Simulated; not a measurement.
# RbEuCl3, B3LYP: a self-consistent calculation at fixed positions

Program: an electronic-structure code (development build), plane waves with its own PAW datasets. The cell is a known structure type with other elements put in, then strained and with its atoms displaced. It was generated, and needn't be a real material.

## Input

Lengths are in Å, energies in eV and positions fractional. Keys for the starting density, mixing and convergence are left out.

```yaml
crystal:
  lattice:
    - [5.825932, 0.098257, 0.048501]
    - [0.098257, 5.465221, -0.025107]
    - [0.04877, -0.025246, 5.444508]
  atoms:
    - { symbol: Rb, position: [0.032687, 0.931263, 0.9573] }
    - { symbol: Eu, position: [0.500542, 0.487432, 0.506442], spin: 7.0 }
    - { symbol: Cl, position: [0.503206, 0.487103, 0.95904] }
    - { symbol: Cl, position: [0.031677, 0.536474, 0.461209] }
    - { symbol: Cl, position: [0.496712, 0.997756, 0.492393] }
kpoints:
  mp_grid: { grid: [2, 2, 2], shift: [0, 0, 0] }
magnetization:
  spin_polarized: true
scf:
  occupations: { method: fermi_dirac }
hamiltonian:
  pseudopotentials: { kind: paw }
  xc: b3lyp
basis:
  ecutwfc: 420
```

## Result

- Free energy: -15325.4621 eV per cell, -3065.0924 eV per atom (its zero depends on the PAW datasets)
- Energy extrapolated to zero smearing: -15325.4621 eV per cell
- Valence electrons: 47
- k-points at the start of the run: 8
- Spin: collinear
- Total spin moment of the cell: about 7.0 μB

Electrons near each atom are the smooth valence density's integral over a sphere (radii in Å: Rb 1.40, Eu 1.40, Cl 1.28). The spheres may overlap, only waves up to 11 Å⁻¹ are summed, and the values aren't ionic charges. The spin moments are the program's own, from other spheres that don't overlap.

| Atom | Electrons | Spin moment, μB |
|---|---|---|
| Rb 1 | 7.42 | 0.00 |
| Eu 2 | 14.96 | 6.74 |
| Cl 3 | 6.33 | -0.01 |
| Cl 4 | 6.25 | -0.01 |
| Cl 5 | 6.29 | -0.01 |

Long-wave Fourier components of the smooth valence density, as its integral over the cell times exp(-iG·r), in electrons:

| h k l | d, Å | Re | Im |
|---|---|---|---|
| 1 0 0 | 5.822 | -13.4 | -2.58 |
| 0 1 0 | 5.463 | -13.3 | 2.69 |
| 0 0 1 | 5.444 | -13.2 | 2.15 |
| 1 1 0 | 4.055 | 13.0 | 4.39 |
| 1 0 1 | 4.012 | 12.8 | -1.23 |
| 1 0 -1 | 3.942 | 12.6 | 1.24 |
| 1 -1 0 | 3.916 | 11.4 | -4.90 |
| 0 1 -1 | 3.875 | 11.8 | 1.14 |
| 0 1 1 | 3.837 | 11.4 | 2.11 |
| 1 1 1 | 3.260 | 5.21 | 2.67 |
| 1 1 -1 | 3.244 | 5.10 | -4.73 |
| 1 -1 1 | 3.208 | 5.42 | 1.53 |
| 1 -1 -1 | 3.151 | 3.58 | -5.37 |
| 2 0 0 | 2.911 | 23.3 | -3.03 |

This state isn't known to be the ground state.
